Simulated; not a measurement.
# I2O4Sr2Bi2, r2SCAN: a self-consistent calculation at fixed positions

Program: an electronic-structure code (development build), plane waves with its own PAW datasets. The cell is a slab in vacuum. It was generated, and needn't be a real material.

## Input

Lengths are in Å, energies in eV and positions fractional. Keys for the starting density, mixing and convergence are left out.

```yaml
crystal:
  lattice:
    - [5.763094, 0.0, 0.0]
    - [3.054965, 6.698785, 0.0]
    - [0.0, 0.0, 14.462422]
  atoms:
    - { symbol: I, position: [0.75158, 0.495108, 0.049458] }
    - { symbol: I, position: [0.278274, 0.463751, 0.240419] }
    - { symbol: O, position: [0.220206, 0.017034, 0.147137] }
    - { symbol: O, position: [0.739387, 0.994374, 0.339441] }
    - { symbol: O, position: [0.780916, 0.99697, 0.138927] }
    - { symbol: O, position: [0.303025, 0.997004, 0.333927] }
    - { symbol: Sr, position: [0.386133, 0.185949, 0.071172] }
    - { symbol: Sr, position: [0.594988, 0.828138, 0.25236] }
    - { symbol: Bi, position: [0.064862, 0.860102, 0.048121] }
    - { symbol: Bi, position: [0.895221, 0.117688, 0.246467] }
kpoints:
  mp_grid: { grid: [4, 3, 1], shift: [0.5, 0.0, 0.0] }
magnetization:
  spin_polarized: false
scf:
  occupations: { method: fermi_dirac }
  lower_state_search: "off"
hamiltonian:
  pseudopotentials: { kind: paw }
  xc: r2scan
basis:
  ecutwfc: 500
```

## Result

- Free energy: -49262.7211 eV per cell, -4926.2721 eV per atom (its zero depends on the PAW datasets)
- Energy extrapolated to zero smearing: -49262.5972 eV per cell
- Valence electrons: 108
- k-points at the start of the run: 6
- Spin: not polarised

Electrons near each atom are the smooth valence density's integral over a sphere (radii in Å: I 1.40, O 0.95, Sr 1.40, Bi 1.40). The spheres may overlap, only waves up to 11 Å⁻¹ are summed, and the values aren't ionic charges.

| Atom | Electrons |
|---|---|
| I 1 | 15.11 |
| I 2 | 15.12 |
| O 3 | 5.72 |
| O 4 | 5.62 |
| O 5 | 5.85 |
| O 6 | 5.51 |
| Sr 7 | 8.21 |
| Sr 8 | 8.49 |
| Bi 9 | 12.84 |
| Bi 10 | 12.98 |

Long-wave Fourier components of the smooth valence density, as its integral over the cell times exp(-iG·r), in electrons:

| h k l | d, Å | Re | Im |
|---|---|---|---|
| 0 0 1 | 14.462 | 40.2 | -73.6 |
| 0 0 2 | 7.231 | -16.1 | -26.1 |
| 0 1 0 | 6.699 | 17.8 | -3.11 |
| 0 1 1 | 6.078 | -9.01 | -15.1 |
| 0 1 -1 | 6.078 | 1.61 | 17.6 |
| 1 1 0 | 5.343 | 7.70 | 4.15 |
| 1 0 0 | 5.244 | 5.95 | 2.34 |
| 1 1 1 | 5.012 | 14.8 | -8.55 |
| 1 1 -1 | 5.012 | -1.44 | -1.25 |
| 1 0 1 | 4.930 | 5.96 | 2.88 |
| 1 0 -1 | 4.930 | 9.83 | 5.14 |
| 0 1 2 | 4.914 | -11.5 | 9.63 |
| 0 1 -2 | 4.914 | -7.47 | 4.85 |
| 0 0 3 | 4.821 | 14.6 | -0.62 |

This state isn't known to be the ground state.
